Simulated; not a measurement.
# Bi2K6, revPBE: a self-consistent calculation at fixed positions

Program: an electronic-structure code (development build), plane waves with its own PAW datasets. The cell is strained, with displaced atoms. It was generated, and needn't be a real material.

## Input

Lengths are in Å, energies in eV and positions fractional. Keys for the starting density, mixing and convergence are left out.

```yaml
crystal:
  lattice:
    - [3.090947, 5.520597, 0.03188]
    - [-3.10773, 5.530287, 0.069536]
    - [-0.066638, 0.103619, 11.307309]
  atoms:
    - { symbol: Bi, position: [0.41322, 0.273682, 0.267968] }
    - { symbol: Bi, position: [0.607166, 0.763136, 0.769121] }
    - { symbol: K, position: [0.964677, 0.008044, 0.250294] }
    - { symbol: K, position: [0.938856, 0.1119, 0.729886] }
    - { symbol: K, position: [0.309485, 0.29979, 0.549603] }
    - { symbol: K, position: [0.684875, 0.608286, 0.100932] }
    - { symbol: K, position: [0.259104, 0.455715, 0.877765] }
    - { symbol: K, position: [0.695202, 0.600819, 0.437782] }
kpoints:
  mp_grid: { grid: [4, 4, 2], shift: [0.0, 0.5, 0.0] }
magnetization:
  spin_polarized: false
scf:
  occupations: { method: fermi_dirac, width: 0.0251 }
  lower_state_search: "off"
hamiltonian:
  pseudopotentials: { kind: paw }
  xc: revpbe
basis:
  ecutwfc: 420
```

## Result

- Free energy: -34062.5293 eV per cell, -4257.8162 eV per atom (its zero depends on the PAW datasets)
- Energy extrapolated to zero smearing: -34062.5293 eV per cell
- Valence electrons: 84
- k-points at the start of the run: 16
- Spin: not polarised

Electrons near each atom are the smooth valence density's integral over a sphere (radii in Å: Bi 1.40, K 1.40). The spheres may overlap, only waves up to 11 Å⁻¹ are summed, and the values aren't ionic charges.

| Atom | Electrons |
|---|---|
| Bi 1 | 12.90 |
| Bi 2 | 12.86 |
| K 3 | 7.87 |
| K 4 | 7.84 |
| K 5 | 7.85 |
| K 6 | 7.81 |
| K 7 | 7.82 |
| K 8 | 7.82 |

Long-wave Fourier components of the smooth valence density, as the integral over the cell of the density times exp(-iG·r), in electrons:

| h k l | d, Å | Re | Im |
|---|---|---|---|
| 0 0 1 | 11.305 | -3.96 | 0.16 |
| 0 0 2 | 5.653 | -25.5 | 5.27 |
| 1 1 0 | 5.525 | -10.7 | -0.80 |
| 0 1 0 | 5.413 | -8.66 | -4.88 |
| 1 0 0 | 5.399 | -15.0 | 5.02 |
| 1 1 1 | 5.000 | 13.4 | -5.24 |
| 1 1 -1 | 4.928 | -7.24 | 4.08 |
| 0 1 1 | 4.919 | -14.1 | 8.89 |
| 1 0 -1 | 4.875 | 2.74 | -0.47 |
| 1 0 1 | 4.869 | -0.26 | 3.43 |
| 0 1 -1 | 4.846 | 9.41 | 6.69 |
| 1 1 2 | 3.988 | -12.9 | -5.90 |
| 0 1 2 | 3.948 | -18.4 | -1.97 |
| 1 1 -2 | 3.915 | -0.79 | -1.47 |

This state isn't known to be the ground state.
